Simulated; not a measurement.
# B2Os3Lu, a composed functional: a self-consistent calculation at fixed positions

Program: an electronic-structure code (development build), plane waves with its own PAW datasets. The cell is strained, with displaced atoms. It was generated, and needn't be a real material.

## Input

Lengths are in Å, energies in eV and positions fractional. Keys for the starting density, mixing and convergence are left out.

```yaml
crystal:
  lattice:
    - [5.49551, 0.01404, -0.022583]
    - [-2.735596, 4.687855, 0.025476]
    - [-0.012685, 0.0092, 3.061722]
  atoms:
    - { symbol: B, position: [0.337356, 0.687588, 0.051303] }
    - { symbol: B, position: [0.669778, 0.321298, 0.042051] }
    - { symbol: Os, position: [0.525677, 0.00284, 0.438314], spin: 2.0 }
    - { symbol: Os, position: [0.530123, 0.500236, 0.498579], spin: -2.0 }
    - { symbol: Os, position: [0.01508, 0.497369, 0.462929], spin: 2.0 }
    - { symbol: Lu, position: [0.996674, 0.976273, 0.966846] }
kpoints:
  mp_grid: { grid: [4, 4, 6], shift: [0, 0, 0] }
magnetization:
  spin_polarized: true
scf:
  occupations: { method: fermi_dirac, width: 0.0575 }
hamiltonian:
  pseudopotentials: { kind: paw }
  xc:
    exchange: pbe
    correlation: pbe
    exx: { coeff: 0.478, omega: 0.24 }
basis:
  ecutwfc: 420
```

## Result

- Free energy: -49207.2470 eV per cell, -8201.2078 eV per atom (its zero depends on the PAW datasets)
- Energy extrapolated to zero smearing: -49207.2407 eV per cell
- Valence electrons: 79
- k-points at the start of the run: 52
- Spin: collinear
- Total spin moment of the cell: about 1.1 μB

Electrons near each atom are the smooth valence density's integral over a sphere (radii in Å: B 1.15, Os 1.40, Lu 1.40). The spheres may overlap, only waves up to 11 Å⁻¹ are summed, and the values aren't ionic charges. The spin moments are the program's own, from other spheres that don't overlap.

| Atom | Electrons | Spin moment, μB |
|---|---|---|
| B 1 | 3.52 | -0.01 |
| B 2 | 3.61 | -0.01 |
| Os 3 | 15.56 | 0.22 |
| Os 4 | 15.23 | 0.33 |
| Os 5 | 15.34 | 0.28 |
| Lu 6 | 22.89 | -0.06 |

Long-wave Fourier components of the smooth valence density, as its integral over the cell times exp(-iG·r), in electrons:

| h k l | d, Å | Re | Im |
|---|---|---|---|
| 1 0 0 | 4.753 | 6.52 | 3.73 |
| 1 -1 0 | 4.732 | 5.66 | -1.87 |
| 0 1 0 | 4.695 | 6.37 | 2.75 |
| 0 0 1 | 3.062 | -7.10 | -3.13 |
| 2 -1 0 | 2.748 | 10.5 | 0.60 |
| 1 1 0 | 2.726 | 9.84 | 3.24 |
| 1 -2 0 | 2.714 | 9.54 | -2.77 |
| 1 -1 -1 | 2.583 | 19.7 | -10.6 |
| 1 0 -1 | 2.579 | 21.0 | -6.28 |
| 0 1 1 | 2.572 | 21.6 | 4.88 |
| 1 0 1 | 2.569 | 21.4 | 3.25 |
| 1 -1 1 | 2.559 | 21.7 | 5.80 |
| 0 1 -1 | 2.557 | 22.5 | 0.08 |
| 2 0 0 | 2.377 | 33.1 | -5.32 |

This state isn't known to be the ground state.
